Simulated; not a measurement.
# Ca, r2SCAN: a self-consistent calculation at fixed positions

Program: an electronic-structure code (development build), plane waves with its own PAW datasets. The system is an isolated atom, molecule or cluster in a periodic box.

## Input

Lengths are in Å, energies in eV and positions fractional. Keys for the starting density, mixing and convergence are left out.

```yaml
crystal:
  lattice:
    - [9.279894, 0.0, 0.0]
    - [0.0, 10.692271, 0.0]
    - [0.0, 0.0, 8.256938]
  atoms:
    - { symbol: Ca, position: [0.60391, 0.731433, 0.300501] }
kpoints:
  mp_grid: { grid: [1, 1, 1], shift: [0.0, 0.0, 0.0] }
magnetization:
  spin_polarized: false
scf:
  occupations: { method: methfessel_paxton, width: 0.025 }
  lower_state_search: "off"
hamiltonian:
  pseudopotentials: { kind: paw }
  xc: r2scan
basis:
  ecutwfc: 500
```

## Result

- Free energy: -1819.7047 eV per cell, -1819.7047 eV per atom (its zero depends on the PAW datasets)
- Energy extrapolated to zero smearing: -1819.7047 eV per cell
- Valence electrons: 10
- k-points at the start of the run: 1
- Spin: not polarised

Electrons near each atom are the smooth valence density's integral over a sphere (radii in Å: Ca 1.40). The spheres may overlap, only waves up to 11 Å⁻¹ are summed, and the values aren't ionic charges.

| Atom | Electrons |
|---|---|
| Ca 1 | 8.17 |

Long-wave Fourier components of the smooth valence density, as its integral over the cell times exp(-iG·r), in electrons:

| h k l | d, Å | Re | Im |
|---|---|---|---|
| 0 1 0 | 10.692 | -1.08 | 9.18 |
| 1 0 0 | 9.280 | -7.15 | 5.47 |
| 0 0 1 | 8.257 | -2.73 | -8.30 |
| 1 1 0 | 7.008 | -4.31 | -7.25 |
| 1 -1 0 | 7.008 | 5.86 | 6.06 |
| 0 1 1 | 6.535 | 8.06 | -1.64 |
| 0 1 -1 | 6.535 | -7.46 | -3.46 |
| 1 0 1 | 6.169 | 6.65 | 4.55 |
| 1 0 -1 | 6.169 | -2.65 | -7.61 |
| 0 2 0 | 5.346 | -7.48 | -1.78 |
| 1 1 1 | 5.343 | -5.02 | 5.76 |
| 1 1 -1 | 5.343 | 7.46 | -1.66 |
| 1 -1 1 | 5.343 | 3.56 | -6.77 |
| 1 -1 -1 | 5.343 | -6.88 | 3.34 |

This state isn't known to be the ground state.
